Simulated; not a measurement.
# Ca2Te2Sb, a composed functional: a self-consistent calculation at fixed positions

Program: an electronic-structure code (development build), plane waves with its own PAW datasets. The cell is a crystal's, with a point defect. It was generated, and needn't be a real material.

## Input

Lengths are in Å, energies in eV and positions fractional. Keys for the starting density, mixing and convergence are left out.

```yaml
crystal:
  lattice:
    - [-6.899825, 3.327234, 3.546602]
    - [3.551549, 0.237121, 3.512754]
    - [3.625562, 3.515427, 0.163107]
  atoms:
    - { symbol: Ca, position: [0.006329, 0.029917, 0.030673] }
    - { symbol: Ca, position: [0.449274, 0.491209, 0.523416] }
    - { symbol: Te, position: [0.293997, 0.879112, 0.661341] }
    - { symbol: Te, position: [0.767702, 0.190088, 0.227445] }
    - { symbol: Sb, position: [0.120762, 0.230386, 0.492419] }
kpoints:
  mp_grid: { grid: [3, 5, 5], shift: [0.0, 0.0, 0.0] }
magnetization:
  spin_polarized: false
scf:
  occupations: { method: fermi_dirac, width: 0.0155 }
  lower_state_search: "off"
hamiltonian:
  pseudopotentials: { kind: paw }
  xc: { exchange: pbe, correlation: vwn5 }
basis:
  ecutwfc: 420
```

## Result

- Free energy: -24298.7271 eV per cell, -4859.7454 eV per atom (its zero depends on the PAW datasets)
- Energy extrapolated to zero smearing: -24298.7254 eV per cell
- Valence electrons: 67
- k-points at the start of the run: 38
- Spin: not polarised

Electrons near each atom are the smooth valence density's integral over a sphere (radii in Å: Ca 1.40, Te 1.40, Sb 1.40). The spheres may overlap, only waves up to 11 Å⁻¹ are summed, and the values aren't ionic charges.

| Atom | Electrons |
|---|---|
| Ca 1 | 8.61 |
| Ca 2 | 8.56 |
| Te 3 | 14.66 |
| Te 4 | 14.20 |
| Sb 5 | 13.86 |

Long-wave Fourier components of the smooth valence density, as its integral over the cell times exp(-iG·r), in electrons:

| h k l | d, Å | Re | Im |
|---|---|---|---|
| 1 0 0 | 7.994 | 8.05 | -12.0 |
| 1 -1 -1 | 4.344 | -15.9 | -5.07 |
| 0 1 1 | 4.214 | -10.4 | 4.88 |
| 0 0 1 | 4.095 | -15.7 | -2.55 |
| 0 1 0 | 4.093 | 14.2 | -15.7 |
| 2 0 0 | 3.997 | -8.56 | 1.26 |
| 1 0 -1 | 3.956 | -13.6 | 23.4 |
| 1 -1 0 | 3.842 | 1.51 | 9.24 |
| 2 -1 -1 | 3.514 | 18.8 | -3.18 |
| 1 1 0 | 3.473 | 21.1 | -13.8 |
| 1 0 1 | 3.397 | 25.2 | 9.37 |
| 1 1 1 | 3.316 | 14.4 | 3.56 |
| 2 0 -1 | 3.170 | 7.04 | 0.89 |
| 2 -1 0 | 3.056 | 2.42 | -1.67 |

This state isn't known to be the ground state.
